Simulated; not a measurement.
# Pt2Nb, a composed functional: a self-consistent calculation at fixed positions

Program: an electronic-structure code (development build), plane waves with its own PAW datasets. The cell is a known structure type with other elements put in, then strained and with its atoms displaced. It was generated, and needn't be a real material.

## Input

Lengths are in Å, energies in eV and positions fractional. Keys for the starting density, mixing and convergence are left out.

```yaml
crystal:
  lattice:
    - [0.014837, 2.985253, 2.755926]
    - [2.917259, -0.023068, 2.793831]
    - [2.939124, 3.045022, -0.044932]
  atoms:
    - { symbol: Pt, position: [0.152376, 0.3336, 0.317748] }
    - { symbol: Pt, position: [0.767619, 0.726499, 0.683932] }
    - { symbol: Nb, position: [0.062902, 0.073681, 0.970174], spin: 1.0 }
kpoints:
  mp_grid: { grid: [3, 3, 3], shift: [0, 0, 0] }
magnetization:
  spin_polarized: true
scf:
  occupations: { method: gaussian, width: 0.1888 }
  lower_state_search: full
hamiltonian:
  pseudopotentials: { kind: paw }
  xc: { exchange: pbesol, correlation: pbesol, exx: { coeff: 0.268 } }
basis:
  ecutwfc: 420
```

## Result

The hybrid ran on the mesh above. Its free energy and density were then corrected to a 5×5×5 mesh, by adding the change that a PBEsol run showed between the two meshes.

- Free energy: -29360.6856 eV per cell, -9786.8952 eV per atom (its zero depends on the PAW datasets)
- Valence electrons: 49
- Spin: collinear
- Total spin moment of the cell: about 0.1 μB

Electrons near each atom are the smooth valence density's integral over a sphere (radii in Å: Pt 1.40, Nb 1.40). The spheres may overlap, only waves up to 11 Å⁻¹ are summed, and the values aren't ionic charges. The spin moments are the program's own, from other spheres that don't overlap.

| Atom | Electrons | Spin moment, μB |
|---|---|---|
| Pt 1 | 17.83 | 0.01 |
| Pt 2 | 17.85 | 0.01 |
| Nb 3 | 12.23 | 0.03 |

Long-wave Fourier components of the smooth valence density, as the integral over the cell of the density times exp(-iG·r), in electrons:

| h k l | d, Å | Re | Im |
|---|---|---|---|
| 0 0 1 | 3.409 | -2.37 | 1.45 |
| 0 1 0 | 3.376 | -1.02 | -1.87 |
| 1 1 1 | 3.339 | 15.0 | -4.14 |
| 1 0 0 | 3.318 | 15.0 | -0.79 |
| 1 0 1 | 3.026 | -14.6 | -6.70 |
| 0 1 1 | 2.921 | -8.79 | 1.18 |
| 1 1 0 | 2.796 | -16.1 | -6.04 |
| 1 1 2 | 2.114 | 13.2 | -1.41 |
| 1 -1 0 | 2.088 | 13.5 | 4.73 |
| 0 1 -1 | 2.083 | 16.5 | -4.88 |
| 2 1 1 | 2.025 | 14.4 | 0.50 |
| 1 0 -1 | 2.022 | 12.1 | 0.24 |
| 1 2 1 | 2.018 | 11.2 | -4.71 |
| 1 0 2 | 1.826 | 7.69 | 1.04 |

This state isn't known to be the ground state. The atoms' spin moments are those before the correction to the finer mesh.
